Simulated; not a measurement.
# As4Ag2, r2SCAN0: a self-consistent calculation at fixed positions

Program: an electronic-structure code (development build), plane waves with its own PAW datasets. The cell is a known structure type with other elements put in, at an estimated volume. It was generated, and needn't be a real material.

## Input

Lengths are in Å, energies in eV and positions fractional. Keys for the starting density, mixing and convergence are left out.

```yaml
crystal:
  lattice:
    - [0.0, 0.0, 5.373958]
    - [3.490222, -3.490222, 2.686979]
    - [3.490222, 3.490222, -2.686979]
  atoms:
    - { symbol: As, position: [0.6585, 0.5, 0.817] }
    - { symbol: As, position: [0.1585, 0.183, 0.5] }
    - { symbol: As, position: [0.3415, 0.5, 0.183] }
    - { symbol: As, position: [0.8415, 0.817, 0.5] }
    - { symbol: Ag, position: [0.25, 0.0, 0.0] }
    - { symbol: Ag, position: [0.75, 0.0, 0.0] }
kpoints:
  mp_grid: { grid: [3, 2, 2], shift: [0, 0, 0] }
magnetization:
  spin_polarized: false
scf:
  occupations: { method: gaussian, width: 0.0184 }
hamiltonian:
  pseudopotentials: { kind: paw }
  xc: r2scan0
basis:
  ecutwfc: 500
```

## Result

The hybrid ran on the mesh above. Its free energy and density were then corrected to a 4×4×4 mesh, by adding the change that an r2SCAN run showed between the two meshes.

- Free energy: -34657.2839 eV per cell, -5776.2140 eV per atom (its zero depends on the PAW datasets)
- Valence electrons: 98
- k-points at the start of the run: 6
- Spin: not polarised

Electrons near each atom are the smooth valence density's integral over a sphere (radii in Å: As 1.40, Ag 1.40). The spheres may overlap, only waves up to 11 Å⁻¹ are summed, and the values aren't ionic charges.

| Atom | Electrons |
|---|---|
| As 1 | 13.60 |
| As 2 | 13.60 |
| As 3 | 13.60 |
| As 4 | 13.60 |
| Ag 5 | 18.08 |
| Ag 6 | 18.08 |

Long-wave Fourier components of the smooth valence density, as its integral over the cell times exp(-iG·r), in electrons:

| h k l | d, Å | Re | Im |
|---|---|---|---|
| 0 0 1 | 4.936 | 17.3 | 0.00 |
| 0 1 0 | 4.936 | 17.3 | 0.00 |
| 0 1 1 | 3.490 | 10.1 | 0.00 |
| 0 1 -1 | 3.490 | 10.1 | 0.00 |
| 1 0 1 | 2.699 | -28.3 | 0.00 |
| 1 0 -2 | 2.699 | 28.3 | 0.00 |
| 1 1 1 | 2.699 | 28.3 | 0.00 |
| 1 1 -2 | 2.699 | -28.3 | 0.00 |
| 1 2 0 | 2.699 | -28.3 | 0.00 |
| 1 2 -1 | 2.699 | 28.3 | 0.00 |
| 1 -1 0 | 2.699 | 28.3 | 0.00 |
| 1 -1 -1 | 2.699 | -28.3 | 0.00 |
| 2 1 -1 | 2.687 | 13.7 | 0.00 |
| 0 0 2 | 2.468 | 27.2 | 0.00 |

This state isn't known to be the ground state.
